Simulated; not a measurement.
# Pd2GeMn, r2SCAN: a self-consistent calculation at fixed positions

Program: an electronic-structure code (development build), plane waves with its own PAW datasets. The cell is a known structure type with other elements put in, at an estimated volume. It was generated, and needn't be a real material.

## Input

Lengths are in Å, energies in eV and positions fractional. Keys for the starting density, mixing and convergence are left out.

```yaml
crystal:
  lattice:
    - [0.0, 3.102774, 3.102774]
    - [3.102774, 0.0, 3.102774]
    - [3.102774, 3.102774, 0.0]
  atoms:
    - { symbol: Pd, position: [0.5, 0.5, 0.5] }
    - { symbol: Ge, position: [0.75, 0.75, 0.75] }
    - { symbol: Mn, position: [0.25, 0.25, 0.25] }
    - { symbol: Pd, position: [0.0, 0.0, 0.0] }
kpoints:
  mp_grid: { grid: [5, 5, 5], shift: [0.0, 0.0, 0.0] }
magnetization:
  spin_polarized: false
scf:
  occupations: { method: gaussian, width: 0.1977 }
  lower_state_search: "off"
hamiltonian:
  pseudopotentials: { kind: paw }
  xc: r2scan
basis:
  ecutwfc: 500
```

## Result

- Free energy: -22177.0394 eV per cell, -5544.2599 eV per atom (its zero depends on the PAW datasets)
- Energy extrapolated to zero smearing: -22176.9692 eV per cell
- Valence electrons: 65
- k-points at the start of the run: 10
- Spin: not polarised

Electrons near each atom are the smooth valence density's integral over a sphere (radii in Å: Pd 1.40, Ge 1.40, Mn 1.40). The spheres may overlap, only waves up to 11 Å⁻¹ are summed, and the values aren't ionic charges.

| Atom | Electrons |
|---|---|
| Pd 1 | 17.34 |
| Ge 2 | 13.00 |
| Mn 3 | 14.39 |
| Pd 4 | 17.34 |

Long-wave Fourier components of the smooth valence density, as the integral over the cell of the density times exp(-iG·r), in electrons:

| h k l | d, Å | Re | Im |
|---|---|---|---|
| 0 0 1 | 3.583 | 0.00 | -0.89 |
| 0 1 0 | 3.583 | 0.00 | -0.89 |
| 1 0 0 | 3.583 | 0.00 | -0.89 |
| 1 1 1 | 3.583 | 0.00 | 0.89 |
| 0 1 1 | 3.103 | 3.53 | 0.00 |
| 1 0 1 | 3.103 | 3.53 | 0.00 |
| 1 1 0 | 3.103 | 3.53 | 0.00 |
| 0 1 -1 | 2.194 | 32.8 | 0.00 |
| 1 0 -1 | 2.194 | 32.8 | 0.00 |
| 1 1 2 | 2.194 | 32.8 | 0.00 |
| 1 2 1 | 2.194 | 32.8 | 0.00 |
| 1 -1 0 | 2.194 | 32.8 | 0.00 |
| 2 1 1 | 2.194 | 32.8 | 0.00 |
| 0 1 2 | 1.871 | 0.00 | 0.12 |

This state isn't known to be the ground state. Spin polarisation was switched off, and a magnetic state may lie much lower.
